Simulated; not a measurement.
# PdI2Cs2Br4, PBE: a self-consistent calculation at fixed positions

Program: an electronic-structure code (development build), plane waves with its own PAW datasets. The cell is strained, with displaced atoms. It was generated, and needn't be a real material.

## Input

Lengths are in Å, energies in eV and positions fractional. Keys for the starting density, mixing and convergence are left out.

```yaml
crystal:
  lattice:
    - [-4.37033, 4.37137, 4.701862]
    - [4.309209, -4.310962, 4.5883]
    - [4.344901, 4.285533, -4.645414]
  atoms:
    - { symbol: Pd, position: [0.012008, 0.999845, 0.004738] }
    - { symbol: I, position: [0.347663, 0.354208, 0.016751] }
    - { symbol: I, position: [0.652439, 0.683669, 0.022533] }
    - { symbol: Cs, position: [0.785834, 0.264997, 0.511037] }
    - { symbol: Cs, position: [0.27405, 0.769784, 0.49383] }
    - { symbol: Br, position: [0.220205, 0.202259, 0.427335] }
    - { symbol: Br, position: [0.179807, 0.759715, 0.975497] }
    - { symbol: Br, position: [0.765605, 0.779404, 0.585804] }
    - { symbol: Br, position: [0.751322, 0.190676, 0.961441] }
kpoints:
  mp_grid: { grid: [3, 3, 3], shift: [0.5, 0.5, 0.0] }
magnetization:
  spin_polarized: false
scf:
  occupations: { method: fermi_dirac }
  lower_state_search: "off"
hamiltonian:
  pseudopotentials: { kind: paw }
  xc: pbe
basis:
  ecutwfc: 420
```

## Result

- Free energy: -44481.0047 eV per cell, -4942.3339 eV per atom (its zero depends on the PAW datasets)
- Energy extrapolated to zero smearing: -44480.9924 eV per cell
- Valence electrons: 98
- k-points at the start of the run: 14
- Spin: not polarised

Electrons near each atom are the smooth valence density's integral over a sphere (radii in Å: Pd 1.40, I 1.40, Cs 1.40, Br 1.40). The spheres may overlap, only waves up to 11 Å⁻¹ are summed, and the values aren't ionic charges.

| Atom | Electrons |
|---|---|
| Pd 1 | 17.03 |
| I 2 | 14.98 |
| I 3 | 14.97 |
| Cs 4 | 6.68 |
| Cs 5 | 6.68 |
| Br 6 | 6.03 |
| Br 7 | 6.04 |
| Br 8 | 6.02 |
| Br 9 | 6.00 |

Long-wave Fourier components of the smooth valence density, as its integral over the cell times exp(-iG·r), in electrons:

| h k l | d, Å | Re | Im |
|---|---|---|---|
| 1 0 0 | 6.374 | 3.61 | -0.62 |
| 1 0 -1 | 6.373 | 6.02 | -2.47 |
| 0 1 -1 | 6.292 | 4.43 | 0.70 |
| 0 1 0 | 6.291 | 6.48 | 2.33 |
| 1 -1 0 | 6.138 | 32.9 | 2.52 |
| 0 0 1 | 6.102 | 33.1 | -1.22 |
| 1 1 -1 | 4.644 | 12.8 | 5.37 |
| 1 -1 1 | 4.328 | 33.1 | -4.31 |
| 1 -1 -1 | 4.327 | 33.4 | 5.74 |
| 2 0 -1 | 3.737 | 14.5 | -6.24 |
| 1 1 -2 | 3.696 | 14.0 | -4.94 |
| 1 1 0 | 3.696 | 11.7 | -0.25 |
| 0 2 -1 | 3.671 | 11.0 | 0.35 |
| 2 -1 0 | 3.603 | -6.62 | -4.88 |

This state isn't known to be the ground state.
